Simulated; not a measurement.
# N2, a composed functional: a self-consistent calculation at fixed positions

Program: an electronic-structure code (development build), plane waves with its own PAW datasets. The cell is a known structure type with other elements put in, then strained and with its atoms displaced. It was generated, and needn't be a real material.

## Input

Lengths are in Å, energies in eV and positions fractional. Keys for the starting density, mixing and convergence are left out.

```yaml
crystal:
  lattice:
    - [-0.046954, 1.875959, 1.874862]
    - [1.914515, -0.071754, 1.899662]
    - [1.885883, 1.872127, -0.043122]
  atoms:
    - { symbol: "N", position: [0.968482, 0.119485, 0.882227] }
    - { symbol: "N", position: [0.519383, 0.41454, 0.599285] }
kpoints:
  mp_grid: { grid: [8, 8, 8], shift: [0.0, 0.0, 0.0] }
magnetization:
  spin_polarized: false
scf:
  occupations: { method: fermi_dirac }
  lower_state_search: "off"
hamiltonian:
  pseudopotentials: { kind: paw }
  xc: { exchange: { slater: 0.11, rpbe: 0.89 }, correlation: lda }
basis:
  ecutwfc: 420
```

## Result

- Free energy: -774.5179 eV per cell, -387.2590 eV per atom (its zero depends on the PAW datasets)
- Energy extrapolated to zero smearing: -774.5113 eV per cell
- Valence electrons: 10
- k-points at the start of the run: 260
- Spin: not polarised

Electrons near each atom are the smooth valence density's integral over a sphere (radii in Å: N 1.02). The spheres may overlap, only waves up to 11 Å⁻¹ are summed, and the values aren't ionic charges.

| Atom | Electrons |
|---|---|
| N 1 | 4.93 |
| N 2 | 4.93 |

Long-wave Fourier components of the smooth valence density, as its integral over the cell times exp(-iG·r), in electrons:

| h k l | d, Å | Re | Im |
|---|---|---|---|
| 0 1 0 | 2.258 | -0.28 | -2.65 |
| 1 0 0 | 2.219 | -0.03 | 0.72 |
| 0 0 1 | 2.214 | -0.16 | 2.72 |
| 1 1 1 | 2.148 | 0.01 | 0.86 |
| 0 1 1 | 1.923 | 3.74 | -0.18 |
| 1 0 1 | 1.908 | 2.62 | 0.25 |
| 1 1 0 | 1.908 | 3.39 | -0.23 |
| 1 -1 0 | 1.382 | 1.20 | 0.17 |
| 0 1 -1 | 1.374 | 0.51 | -0.09 |
| 1 0 -1 | 1.361 | 1.43 | -0.03 |
| 1 2 1 | 1.347 | 1.42 | -0.17 |
| 1 1 2 | 1.328 | 0.97 | 0.05 |
| 2 1 1 | 1.325 | 1.37 | 0.04 |
| 1 -1 1 | 1.175 | -0.15 | 0.73 |

This state isn't known to be the ground state.
